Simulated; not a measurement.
# BiLiF6Cs2, BLYP: a self-consistent calculation at fixed positions

Program: an electronic-structure code (development build), plane waves with its own PAW datasets. The cell is a known structure type with other elements put in, at an estimated volume. It was generated, and needn't be a real material.

## Input

Lengths are in Å, energies in eV and positions fractional. Keys for the starting density, mixing and convergence are left out.

```yaml
crystal:
  lattice:
    - [0.0, 4.656855, 4.656855]
    - [4.656855, 0.0, 4.656855]
    - [4.656855, 4.656855, 0.0]
  atoms:
    - { symbol: Bi, position: [0.0, 0.0, 0.0] }
    - { symbol: Li, position: [0.5, 0.5, 0.5] }
    - { symbol: F, position: [0.765, 0.235, 0.235] }
    - { symbol: F, position: [0.235, 0.765, 0.235] }
    - { symbol: F, position: [0.235, 0.765, 0.765] }
    - { symbol: F, position: [0.765, 0.235, 0.765] }
    - { symbol: F, position: [0.235, 0.235, 0.765] }
    - { symbol: F, position: [0.765, 0.765, 0.235] }
    - { symbol: Cs, position: [0.25, 0.25, 0.25] }
    - { symbol: Cs, position: [0.75, 0.75, 0.75] }
kpoints:
  mp_grid: { grid: [4, 4, 4], shift: [0.0, 0.0, 0.0] }
magnetization:
  spin_polarized: false
scf:
  occupations: { method: fermi_dirac }
  lower_state_search: "off"
hamiltonian:
  pseudopotentials: { kind: paw }
  xc: blyp
basis:
  ecutwfc: 420
```

## Result

- Free energy: -28883.6891 eV per cell, -2888.3689 eV per atom (its zero depends on the PAW datasets)
- Energy extrapolated to zero smearing: -28883.6891 eV per cell
- Valence electrons: 78
- k-points at the start of the run: 8
- Spin: not polarised

Electrons near each atom are the smooth valence density's integral over a sphere (radii in Å: Bi 1.40, Li 1.40, F 0.96, Cs 1.40). The spheres may overlap, only waves up to 11 Å⁻¹ are summed, and the values aren't ionic charges.

| Atom | Electrons |
|---|---|
| Bi 1 | 12.81 |
| Li 2 | 2.26 |
| F 3 | 6.70 |
| F 4 | 6.70 |
| F 5 | 6.70 |
| F 6 | 6.70 |
| F 7 | 6.70 |
| F 8 | 6.70 |
| Cs 9 | 6.68 |
| Cs 10 | 6.68 |

Long-wave Fourier components of the smooth valence density, as its integral over the cell times exp(-iG·r), in electrons:

| h k l | d, Å | Re | Im |
|---|---|---|---|
| 0 0 1 | 5.377 | 13.1 | 0.00 |
| 0 1 0 | 5.377 | 13.1 | 0.00 |
| 1 0 0 | 5.377 | 13.1 | 0.00 |
| 1 1 1 | 5.377 | 13.1 | 0.00 |
| 0 1 1 | 4.657 | 15.2 | 0.00 |
| 1 0 1 | 4.657 | 15.2 | 0.00 |
| 1 1 0 | 4.657 | 15.2 | 0.00 |
| 0 1 -1 | 3.293 | 6.33 | 0.00 |
| 1 0 -1 | 3.293 | 6.33 | 0.00 |
| 1 1 2 | 3.293 | 6.33 | 0.00 |
| 1 2 1 | 3.293 | 6.33 | 0.00 |
| 1 -1 0 | 3.293 | 6.33 | 0.00 |
| 2 1 1 | 3.293 | 6.33 | 0.00 |
| 0 1 2 | 2.808 | 4.65 | 0.00 |

This state isn't known to be the ground state.
